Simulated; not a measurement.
# CuC2N2S2, r2SCAN +U: a self-consistent calculation at fixed positions

Program: an electronic-structure code (development build), plane waves with its own PAW datasets. The cell is strained, with displaced atoms. It was generated, and needn't be a real material.

## Input

Lengths are in Å, energies in eV and positions fractional. Keys for the starting density, mixing and convergence are left out.

```yaml
crystal:
  lattice:
    - [3.844411, 0.016414, -0.016568]
    - [1.651923, 5.245651, 0.056524]
    - [0.491213, 1.191049, 6.19684]
  atoms:
    - { symbol: Cu, position: [0.006678, 0.99316, 0.000335] }
    - { symbol: C, position: [0.210618, 0.512839, 0.782944] }
    - { symbol: C, position: [0.769736, 0.491057, 0.215713] }
    - { symbol: "N", position: [0.833733, 0.294688, 0.152802] }
    - { symbol: "N", position: [0.173049, 0.710191, 0.841399] }
    - { symbol: S, position: [0.321334, 0.229255, 0.720721] }
    - { symbol: S, position: [0.678188, 0.779887, 0.285102] }
kpoints:
  mp_grid: { grid: [5, 4, 3], shift: [0.0, 0.0, 0.0] }
magnetization:
  spin_polarized: true
scf:
  occupations: { method: tetrahedron }
hamiltonian:
  pseudopotentials: { kind: paw }
  xc: r2scan
  hubbard:
    projectors: all-electron-ortho-atomic
    sites: [{ species: Cu, l: d, u_eff: 4.94 }]
basis:
  ecutwfc: 500
```

## Result

- Free energy: -9713.1432 eV per cell, -1387.5919 eV per atom (its zero depends on the PAW datasets)
- Valence electrons: 49
- k-points at the start of the run: 31
- Spin: collinear
- Total spin moment of the cell: about 1.0 μB

Electrons near each atom are the smooth valence density's integral over a sphere (radii in Å: Cu 1.40, C 1.06, N 1.02, S 1.32). The spheres may overlap, only waves up to 11 Å⁻¹ are summed, and the values aren't ionic charges. The spin moments are the program's own, from other spheres that don't overlap.

| Atom | Electrons | Spin moment, μB |
|---|---|---|
| Cu 1 | 18.54 | 0.57 |
| C 2 | 4.81 | -0.01 |
| C 3 | 4.75 | -0.01 |
| N 4 | 5.32 | 0.05 |
| N 5 | 5.33 | 0.05 |
| S 6 | 5.70 | 0.04 |
| S 7 | 5.59 | 0.05 |

Eigenvalues of the Hubbard occupation matrices (spin up; spin down):

- Cu 1 3d: 0.99 0.99 0.99 1.00 1.00; 0.48 0.99 0.99 0.99 1.00

Long-wave Fourier components of the smooth valence density, as the integral over the cell of the density times exp(-iG·r), in electrons:

| h k l | d, Å | Re | Im |
|---|---|---|---|
| 0 0 1 | 6.184 | 22.1 | 0.10 |
| 0 1 0 | 5.133 | 9.74 | 0.81 |
| 0 1 1 | 4.407 | 14.5 | 0.30 |
| 1 0 0 | 3.662 | 17.4 | -0.70 |
| 0 1 -1 | 3.610 | 13.0 | 0.62 |
| 1 1 0 | 3.513 | 14.0 | -0.04 |
| 1 1 1 | 3.268 | 8.40 | -0.20 |
| 1 0 1 | 3.165 | 31.6 | -0.46 |
| 1 0 -1 | 3.137 | 2.89 | -0.78 |
| 0 0 2 | 3.092 | 3.03 | -0.01 |
| 0 1 2 | 2.920 | 10.2 | 0.59 |
| 1 1 -1 | 2.879 | 26.8 | -0.14 |
| 1 -1 0 | 2.635 | 10.1 | -1.10 |
| 0 2 0 | 2.566 | 8.07 | 1.46 |

This state isn't known to be the ground state.
